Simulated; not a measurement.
# Nb5Pd4P4, r2SCAN: a self-consistent calculation at fixed positions

Program: an electronic-structure code (development build), plane waves with its own PAW datasets. The cell is strained, with displaced atoms. It was generated, and needn't be a real material.

## Input

Lengths are in Å, energies in eV and positions fractional. Keys for the starting density, mixing and convergence are left out.

```yaml
crystal:
  lattice:
    - [-0.061174, 0.022613, 3.72758]
    - [5.285622, -5.144116, 1.745086]
    - [5.403839, 5.201158, -1.918421]
  atoms:
    - { symbol: Nb, position: [0.026908, 0.998074, 0.999007] }
    - { symbol: Nb, position: [0.335241, 0.935888, 0.703769] }
    - { symbol: Nb, position: [0.287519, 0.332377, 0.922025] }
    - { symbol: Nb, position: [0.647192, 0.062276, 0.301237] }
    - { symbol: Nb, position: [0.695322, 0.676465, 0.076872] }
    - { symbol: Pd, position: [0.127924, 0.277667, 0.512089] }
    - { symbol: Pd, position: [0.378212, 0.479275, 0.289602] }
    - { symbol: Pd, position: [0.919682, 0.693154, 0.484248] }
    - { symbol: Pd, position: [0.550637, 0.523325, 0.69208] }
    - { symbol: P, position: [0.202533, 0.815378, 0.269031] }
    - { symbol: P, position: [0.085186, 0.688549, 0.831409] }
    - { symbol: P, position: [0.757119, 0.191914, 0.688756] }
    - { symbol: P, position: [0.951105, 0.300745, 0.166458] }
kpoints:
  mp_grid: { grid: [5, 3, 3], shift: [0.0, 0.0, 0.0] }
magnetization:
  spin_polarized: false
scf:
  occupations: { method: cold, width: 0.1119 }
  lower_state_search: "off"
hamiltonian:
  pseudopotentials: { kind: paw }
  xc: r2scan
basis:
  ecutwfc: 500
```

## Result

- Free energy: -53806.6320 eV per cell, -4138.9717 eV per atom (its zero depends on the PAW datasets)
- Energy extrapolated to zero smearing: -53806.6330 eV per cell
- Valence electrons: 157
- k-points at the start of the run: 23
- Spin: not polarised

Electrons near each atom are the smooth valence density's integral over a sphere (radii in Å: Nb 1.40, Pd 1.40, P 1.39). The spheres may overlap, only waves up to 11 Å⁻¹ are summed, and the values aren't ionic charges.

| Atom | Electrons |
|---|---|
| Nb 1 | 11.53 |
| Nb 2 | 11.25 |
| Nb 3 | 11.25 |
| Nb 4 | 11.23 |
| Nb 5 | 11.35 |
| Pd 6 | 17.60 |
| Pd 7 | 17.59 |
| Pd 8 | 17.45 |
| Pd 9 | 17.60 |
| P 10 | 5.10 |
| P 11 | 5.02 |
| P 12 | 5.05 |
| P 13 | 5.03 |

Long-wave Fourier components of the smooth valence density, as its integral over the cell times exp(-iG·r), in electrons:

| h k l | d, Å | Re | Im |
|---|---|---|---|
| 0 0 1 | 7.482 | -16.2 | -0.96 |
| 0 1 0 | 7.399 | -19.5 | -0.12 |
| 0 1 1 | 5.342 | 11.6 | 2.02 |
| 0 1 -1 | 5.183 | 11.6 | 1.38 |
| 0 0 2 | 3.741 | 1.89 | -2.57 |
| 0 2 0 | 3.700 | 6.38 | -3.89 |
| 1 0 -1 | 3.554 | -10.9 | 4.04 |
| 1 0 0 | 3.520 | -1.62 | -10.6 |
| 1 1 -1 | 3.492 | -8.95 | -7.63 |
| 1 1 0 | 3.483 | -2.39 | 4.24 |
| 0 1 2 | 3.380 | 12.1 | 0.49 |
| 0 2 1 | 3.357 | 4.91 | 5.40 |
| 0 1 -2 | 3.299 | -1.26 | -2.46 |
| 0 2 -1 | 3.277 | 15.3 | 5.42 |

This state isn't known to be the ground state.
